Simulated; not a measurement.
# Se4Y4Al4, a composed functional: a self-consistent calculation at fixed positions

Program: an electronic-structure code (development build), plane waves with its own PAW datasets. The cell is a known structure type with other elements put in, at an estimated volume. It was generated, and needn't be a real material.

## Input

Lengths are in Å, energies in eV and positions fractional. Keys for the starting density, mixing and convergence are left out.

```yaml
crystal:
  lattice:
    - [10.20749, 0.0, 0.0]
    - [0.0, 6.502229, 0.0]
    - [0.0, 0.0, 4.20163]
  atoms:
    - { symbol: Se, position: [0.4216, 0.2332, 0.25] }
    - { symbol: Se, position: [0.5784, 0.7668, 0.75] }
    - { symbol: Se, position: [0.9216, 0.2668, 0.25] }
    - { symbol: Se, position: [0.0784, 0.7332, 0.75] }
    - { symbol: "Y", position: [0.1647, 0.0328, 0.25] }
    - { symbol: "Y", position: [0.8353, 0.9672, 0.75] }
    - { symbol: "Y", position: [0.6647, 0.4672, 0.25] }
    - { symbol: "Y", position: [0.3353, 0.5328, 0.75] }
    - { symbol: Al, position: [0.469, 0.096, 0.75] }
    - { symbol: Al, position: [0.531, 0.904, 0.25] }
    - { symbol: Al, position: [0.969, 0.404, 0.75] }
    - { symbol: Al, position: [0.031, 0.596, 0.25] }
kpoints:
  mp_grid: { grid: [2, 3, 4], shift: [0.0, 0.5, 0.0] }
magnetization:
  spin_polarized: false
scf:
  occupations: { method: fermi_dirac, width: 0.0187 }
  lower_state_search: "off"
hamiltonian:
  pseudopotentials: { kind: paw }
  xc:
    exchange: { pbe: { weight: 1.0, kappa: 0.678, mu: 0.2079 } }
    correlation: { pbe: { weight: 1.0, beta: 0.0674 } }
basis:
  ecutwfc: 420
```

## Result

- Free energy: -39340.1899 eV per cell, -3278.3492 eV per atom (its zero depends on the PAW datasets)
- Energy extrapolated to zero smearing: -39340.1855 eV per cell
- Valence electrons: 120
- k-points at the start of the run: 12
- Spin: not polarised

Electrons near each atom are the smooth valence density's integral over a sphere (radii in Å: Se 1.40, Y 1.40, Al 1.40). The spheres may overlap, only waves up to 11 Å⁻¹ are summed, and the values aren't ionic charges.

| Atom | Electrons |
|---|---|
| Se 1 | 15.42 |
| Se 2 | 15.42 |
| Se 3 | 15.42 |
| Se 4 | 15.42 |
| Y 5 | 8.81 |
| Y 6 | 8.81 |
| Y 7 | 8.81 |
| Y 8 | 8.81 |
| Al 9 | 2.53 |
| Al 10 | 2.53 |
| Al 11 | 2.53 |
| Al 12 | 2.53 |

Long-wave Fourier components of the smooth valence density, as its integral over the cell times exp(-iG·r), in electrons:

| h k l | d, Å | Re | Im |
|---|---|---|---|
| 1 1 0 | 5.484 | 5.62 | 0.00 |
| 1 -1 0 | 5.484 | 5.62 | 0.00 |
| 2 0 0 | 5.104 | 21.2 | 0.00 |
| 2 1 0 | 4.015 | 37.8 | 0.00 |
| 2 -1 0 | 4.015 | -37.8 | 0.00 |
| 0 1 1 | 3.529 | -50.3 | 0.00 |
| 0 1 -1 | 3.529 | 50.3 | 0.00 |
| 1 1 1 | 3.335 | -21.3 | 0.00 |
| 1 1 -1 | 3.335 | 21.3 | 0.00 |
| 1 -1 1 | 3.335 | -21.3 | 0.00 |
| 1 -1 -1 | 3.335 | 21.3 | 0.00 |
| 0 2 0 | 3.251 | -22.8 | 0.00 |
| 2 0 1 | 3.244 | 17.2 | 0.00 |
| 2 0 -1 | 3.244 | -17.2 | 0.00 |

This state isn't known to be the ground state.
